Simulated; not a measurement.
# La2S2O2Ag2, HSE06: a self-consistent calculation at fixed positions

Program: an electronic-structure code (development build), plane waves with its own PAW datasets. The cell matches entry 1509432 of the Crystallography Open Database, at 0.982 times its volume per atom.

## Input

Lengths are in Å, energies in eV and positions fractional. Keys for the starting density, mixing and convergence are left out.

```yaml
crystal:
  lattice:
    - [4.042641, 0.0, 0.0]
    - [0.0, 4.042641, 0.0]
    - [0.0, 0.0, 9.008718]
  atoms:
    - { symbol: La, position: [0.25, 0.25, 0.13612] }
    - { symbol: La, position: [0.75, 0.75, 0.86388] }
    - { symbol: S, position: [0.25, 0.25, 0.69432] }
    - { symbol: S, position: [0.75, 0.75, 0.30568] }
    - { symbol: O, position: [0.75, 0.25, 0.0] }
    - { symbol: O, position: [0.25, 0.75, 0.0] }
    - { symbol: Ag, position: [0.75, 0.25, 0.5] }
    - { symbol: Ag, position: [0.25, 0.75, 0.5] }
kpoints:
  mp_grid: { grid: [3, 3, 1], shift: [0, 0, 0] }
magnetization:
  spin_polarized: false
scf:
  occupations: { method: fermi_dirac }
hamiltonian:
  pseudopotentials: { kind: paw }
  xc: hse06
total_charge: 1
basis:
  ecutwfc: 420
```

## Result

The hybrid ran on the mesh above. Its free energy and density were then corrected to a 5×5×2 mesh, by adding the change that a PBE run showed between the two meshes.

- Free energy: -30658.3509 eV per cell, -3832.2939 eV per atom (its zero depends on the PAW datasets)
- Valence electrons: 83
- k-points at the start of the run: 3
- Spin: not polarised

Electrons near each atom are the smooth valence density's integral over a sphere (radii in Å: La 1.40, S 1.32, O 0.95, Ag 1.40). The spheres may overlap, only waves up to 11 Å⁻¹ are summed, and the values aren't ionic charges.

| Atom | Electrons |
|---|---|
| La 1 | 8.18 |
| La 2 | 8.18 |
| S 3 | 5.19 |
| S 4 | 5.19 |
| O 5 | 5.73 |
| O 6 | 5.73 |
| Ag 7 | 18.01 |
| Ag 8 | 18.01 |

Long-wave Fourier components of the smooth valence density, as its integral over the cell times exp(-iG·r), in electrons:

| h k l | d, Å | Re | Im |
|---|---|---|---|
| 0 0 1 | 9.009 | -15.4 | 0.00 |
| 0 0 2 | 4.504 | 34.0 | 0.00 |
| 0 1 1 | 3.688 | -1.56 | 0.00 |
| 0 1 -1 | 3.688 | 1.56 | 0.00 |
| 1 0 1 | 3.688 | -1.56 | 0.00 |
| 1 0 -1 | 3.688 | 1.56 | 0.00 |
| 0 1 2 | 3.009 | -11.4 | 0.00 |
| 0 1 -2 | 3.009 | 11.4 | 0.00 |
| 1 0 2 | 3.009 | -11.4 | 0.00 |
| 1 0 -2 | 3.009 | 11.4 | 0.00 |
| 0 0 3 | 3.003 | -18.4 | 0.00 |
| 1 1 0 | 2.859 | 21.2 | 0.00 |
| 1 -1 0 | 2.859 | -21.2 | 0.00 |
| 1 1 1 | 2.725 | -17.9 | 0.00 |

This state isn't known to be the ground state.
